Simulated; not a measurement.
# KH, r2SCANh: a self-consistent calculation at fixed positions

Program: an electronic-structure code (development build), plane waves with its own PAW datasets. The cell is a known structure type with other elements put in, then strained and with its atoms displaced. It was generated, and needn't be a real material.

## Input

Lengths are in Å, energies in eV and positions fractional. Keys for the starting density, mixing and convergence are left out.

```yaml
crystal:
  lattice:
    - [0.105275, 2.924817, 2.88108]
    - [2.855179, 0.073848, 2.912506]
    - [2.857224, 2.958288, 0.071804]
  atoms:
    - { symbol: K, position: [0.971735, 0.021422, 0.021306] }
    - { symbol: H, position: [0.474264, 0.490453, 0.54534] }
kpoints:
  mp_grid: { grid: [3, 3, 3], shift: [0, 0, 0] }
magnetization:
  spin_polarized: false
scf:
  occupations: { method: fermi_dirac }
hamiltonian:
  pseudopotentials: { kind: paw }
  xc: r2scanh
basis:
  ecutwfc: 500
```

## Result

The hybrid ran on the mesh above. Its free energy and density were then corrected to a 6×6×6 mesh, by adding the change that an r2SCAN run showed between the two meshes.

- Free energy: -1558.9587 eV per cell, -779.4794 eV per atom (its zero depends on the PAW datasets)
- Valence electrons: 10
- k-points at the start of the run: 14
- Spin: not polarised

Electrons near each atom are the smooth valence density's integral over a sphere (radii in Å: K 1.40, H 0.66). The spheres may overlap, only waves up to 11 Å⁻¹ are summed, and the values aren't ionic charges.

| Atom | Electrons |
|---|---|
| K 1 | 7.83 |
| H 2 | 0.61 |

Long-wave Fourier components of the smooth valence density, as its integral over the cell times exp(-iG·r), in electrons:

| h k l | d, Å | Re | Im |
|---|---|---|---|
| 1 1 1 | 3.394 | 4.61 | -0.45 |
| 0 0 1 | 3.282 | 4.51 | -0.47 |
| 0 1 0 | 3.280 | 4.48 | -0.78 |
| 1 0 0 | 3.230 | 4.41 | 0.81 |
| 1 0 1 | 2.903 | 5.74 | 0.11 |
| 1 1 0 | 2.859 | 5.64 | 0.39 |
| 0 1 1 | 2.801 | 5.36 | -1.44 |
| 1 1 2 | 2.054 | 3.45 | -0.85 |
| 2 1 1 | 2.050 | 3.53 | 0.31 |
| 1 2 1 | 2.038 | 3.43 | -0.68 |
| 0 1 -1 | 2.024 | 3.43 | 0.15 |
| 1 -1 0 | 1.979 | 3.17 | 0.93 |
| 1 0 -1 | 1.966 | 3.09 | 1.05 |
| 2 1 2 | 1.773 | 1.94 | -0.04 |

This state isn't known to be the ground state.
